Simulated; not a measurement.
# ZnAgF3, RPBE: a self-consistent calculation at fixed positions

Program: an electronic-structure code (development build), plane waves with its own PAW datasets. The cell is strained, with displaced atoms. It was generated, and needn't be a real material.

## Input

Lengths are in Å, energies in eV and positions fractional. Keys for the starting density, mixing and convergence are left out.

```yaml
crystal:
  lattice:
    - [3.853798, -0.017743, 0.007843]
    - [-0.017743, 3.95993, 0.083265]
    - [0.007843, 0.083265, 3.799486]
  atoms:
    - { symbol: Zn, position: [0.492992, 0.49978, 0.537136] }
    - { symbol: Ag, position: [0.026189, 0.01104, 0.975441] }
    - { symbol: F, position: [0.466082, 0.469196, 0.006164] }
    - { symbol: F, position: [0.001345, 0.478872, 0.479614] }
    - { symbol: F, position: [0.463324, 0.999794, 0.488659] }
kpoints:
  mp_grid: { grid: [5, 5, 5], shift: [0.0, 0.5, 0.0] }
magnetization:
  spin_polarized: false
scf:
  occupations: { method: fermi_dirac }
  lower_state_search: "off"
hamiltonian:
  pseudopotentials: { kind: paw }
  xc: rpbe
basis:
  ecutwfc: 420
```

## Result

- Free energy: -13353.6585 eV per cell, -2670.7317 eV per atom (its zero depends on the PAW datasets)
- Energy extrapolated to zero smearing: -13353.6585 eV per cell
- Valence electrons: 52
- k-points at the start of the run: 63
- Spin: not polarised

Electrons near each atom are the smooth valence density's integral over a sphere (radii in Å: Zn 1.40, Ag 1.40, F 0.96). The spheres may overlap, only waves up to 11 Å⁻¹ are summed, and the values aren't ionic charges.

| Atom | Electrons |
|---|---|
| Zn 1 | 12.38 |
| Ag 2 | 17.77 |
| F 3 | 6.80 |
| F 4 | 6.76 |
| F 5 | 6.75 |

Long-wave Fourier components of the smooth valence density, as its integral over the cell times exp(-iG·r), in electrons:

| h k l | d, Å | Re | Im |
|---|---|---|---|
| 0 1 0 | 3.957 | -0.65 | -3.02 |
| 1 0 0 | 3.854 | -0.71 | -5.54 |
| 0 0 1 | 3.797 | -0.71 | 2.96 |
| 0 1 1 | 2.800 | 14.5 | -0.68 |
| 1 -1 0 | 2.774 | 14.9 | -1.15 |
| 1 1 0 | 2.748 | 14.1 | -2.18 |
| 1 0 1 | 2.711 | 14.3 | -1.61 |
| 1 0 -1 | 2.699 | 13.7 | -1.27 |
| 0 1 -1 | 2.683 | 14.1 | -1.55 |
| 1 -1 -1 | 2.269 | 16.1 | -4.65 |
| 1 1 1 | 2.262 | 15.8 | 4.66 |
| 1 -1 1 | 2.212 | 15.8 | 3.08 |
| 1 1 -1 | 2.192 | 14.9 | -2.97 |
| 0 2 0 | 1.978 | 26.2 | 1.39 |

This state isn't known to be the ground state.
